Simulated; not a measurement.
# TbO2, LDA +U with spin-orbit coupling: a self-consistent calculation at fixed positions

Program: an electronic-structure code (development build), plane waves with its own PAW datasets. The cell is a known structure type with other elements put in, at an estimated volume. It was generated, and needn't be a real material.

## Input

Lengths are in Å, energies in eV and positions fractional. Keys for the starting density, mixing and convergence are left out.

```yaml
crystal:
  lattice:
    - [0.0, 2.62242471, 2.62242471]
    - [2.62242471, 0.0, 2.62242471]
    - [2.62242471, 2.62242471, 0.0]
  atoms:
    - { symbol: Tb, position: [0.0, 0.0, 0.0] }
    - { symbol: O, position: [0.25, 0.25, 0.25] }
    - { symbol: O, position: [0.75, 0.75, 0.75] }
kpoints:
  mp_grid: { grid: [6, 6, 6], shift: [0.0, 0.0, 0.0] }
magnetization:
  noncollinear: true
  spin_orbit: true
scf:
  occupations: { method: fermi_dirac }
hamiltonian:
  pseudopotentials: { kind: paw_fr }
  xc: lda
  hubbard:
    projectors: all-electron-ortho-atomic
    sites: [{ species: Tb, l: f, u_eff: 3.6 }]
basis:
  ecutwfc: 420
```

## Result

- Free energy: -10853.0422 eV per cell, -3617.6807 eV per atom (its zero depends on the PAW datasets)
- Energy extrapolated to zero smearing: -10852.9779 eV per cell
- Valence electrons: 31
- k-points at the start of the run: 112 (the crystal's symmetry wasn't imposed)
- Spin: spinor wavefunctions, with every site's spin moment under 0.01 μB

Electrons near each atom are the smooth valence density's integral over a sphere (radii in Å: Tb 1.40, O 0.95). The spheres may overlap, only waves up to 11 Å⁻¹ are summed, and the values aren't ionic charges.

| Atom | Electrons |
|---|---|
| Tb 1 | 17.10 |
| O 2 | 5.63 |
| O 3 | 5.63 |

Eigenvalues of the Hubbard occupation matrices (spin and orbital together):

- Tb 1 4f: 0.03 0.03 0.03 0.03 0.07 0.07 0.94 0.94 0.98 0.98 0.99 0.99 0.99 0.99

Long-wave Fourier components of the smooth valence density, as its integral over the cell times exp(-iG·r), in electrons:

| h k l | d, Å | Re | Im |
|---|---|---|---|
| 0 1 0 | 3.028 | 11.6 | 0.00 |
| 1 0 0 | 3.028 | 11.6 | 0.00 |
| 1 1 1 | 3.028 | 11.6 | 0.00 |
| 0 0 1 | 3.028 | 11.6 | 0.00 |
| 0 1 1 | 2.622 | 2.16 | 0.00 |
| 1 0 1 | 2.622 | 2.16 | 0.00 |
| 1 1 0 | 2.622 | 2.16 | 0.00 |
| 1 -1 0 | 1.854 | 12.1 | 0.00 |
| 0 1 -1 | 1.854 | 12.1 | 0.00 |
| 1 0 -1 | 1.854 | 12.1 | 0.00 |
| 1 2 1 | 1.854 | 12.1 | 0.00 |
| 2 1 1 | 1.854 | 12.1 | 0.00 |
| 1 1 2 | 1.854 | 12.1 | 0.00 |
| 0 2 1 | 1.581 | 5.10 | 0.00 |

A later search on this cell and these settings reached a state 1720 meV per atom lower, so the state above isn't the ground state. An open f shell has many self-consistent states, and a run often ends in a higher one.
